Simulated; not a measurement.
# Si4Co2Dy4, r2SCAN: a self-consistent calculation at fixed positions

Program: an electronic-structure code (development build), plane waves with its own PAW datasets. The cell is disordered. It was generated, and needn't be a real material.

## Input

Lengths are in Å, energies in eV and positions fractional. Keys for the starting density, mixing and convergence are left out.

```yaml
crystal:
  lattice:
    - [5.830858, 0.216081, -1.303788]
    - [-0.475675, 5.919248, -0.342144]
    - [-1.08999, 0.851518, 6.402706]
  atoms:
    - { symbol: Si, position: [0.700049, 0.062277, 0.163496] }
    - { symbol: Si, position: [0.668465, 0.663106, 0.214891] }
    - { symbol: Co, position: [0.233392, 0.494198, 0.562667] }
    - { symbol: Co, position: [0.880086, 0.005034, 0.898875] }
    - { symbol: Si, position: [0.951431, 0.427129, 0.196405] }
    - { symbol: Si, position: [0.026617, 0.140937, 0.472588] }
    - { symbol: Dy, position: [0.301582, 0.352853, 0.026861] }
    - { symbol: Dy, position: [0.379428, 0.901912, 0.36743] }
    - { symbol: Dy, position: [0.734011, 0.425039, 0.623682] }
    - { symbol: Dy, position: [0.311574, 0.868735, 0.83873] }
kpoints:
  mp_grid: { grid: [3, 3, 3], shift: [0.5, 0.0, 0.5] }
magnetization:
  spin_polarized: false
scf:
  occupations: { method: fermi_dirac }
  lower_state_search: standard
hamiltonian:
  pseudopotentials: { kind: paw }
  xc: r2scan
basis:
  ecutwfc: 500
```

## Result

- Free energy: -55271.2151 eV per cell, -5527.1215 eV per atom (its zero depends on the PAW datasets)
- Energy extrapolated to zero smearing: -55270.5961 eV per cell
- Valence electrons: 130
- k-points at the start of the run: 14
- Spin: not polarised

Electrons near each atom are the smooth valence density's integral over a sphere (radii in Å: Si 1.40, Co 1.39, Dy 1.40). The spheres may overlap, only waves up to 11 Å⁻¹ are summed, and the values aren't ionic charges.

| Atom | Electrons |
|---|---|
| Si 1 | 3.69 |
| Si 2 | 3.64 |
| Co 3 | 16.61 |
| Co 4 | 16.34 |
| Si 5 | 3.57 |
| Si 6 | 3.61 |
| Dy 7 | 17.98 |
| Dy 8 | 17.93 |
| Dy 9 | 17.82 |
| Dy 10 | 17.97 |

Long-wave Fourier components of the smooth valence density, as its integral over the cell times exp(-iG·r), in electrons:

| h k l | d, Å | Re | Im |
|---|---|---|---|
| 0 0 1 | 6.063 | 0.64 | 17.8 |
| 0 1 0 | 5.926 | 0.43 | -2.12 |
| 1 0 0 | 5.553 | -9.83 | -26.0 |
| 1 0 -1 | 5.152 | 10.6 | -12.5 |
| 0 1 1 | 4.422 | 22.1 | -10.4 |
| 0 1 -1 | 4.076 | 21.1 | -1.35 |
| 1 1 0 | 4.058 | 10.6 | -7.97 |
| 1 -1 0 | 4.046 | -10.7 | 11.0 |
| 1 -1 -1 | 4.023 | 23.3 | 8.57 |
| 1 1 -1 | 3.766 | 1.32 | -2.12 |
| 1 0 1 | 3.501 | 0.39 | 6.97 |
| 1 0 -2 | 3.206 | -8.98 | -11.1 |
| 1 1 1 | 3.080 | -0.14 | 35.6 |
| 0 0 2 | 3.032 | 16.9 | 8.37 |

This state isn't known to be the ground state.
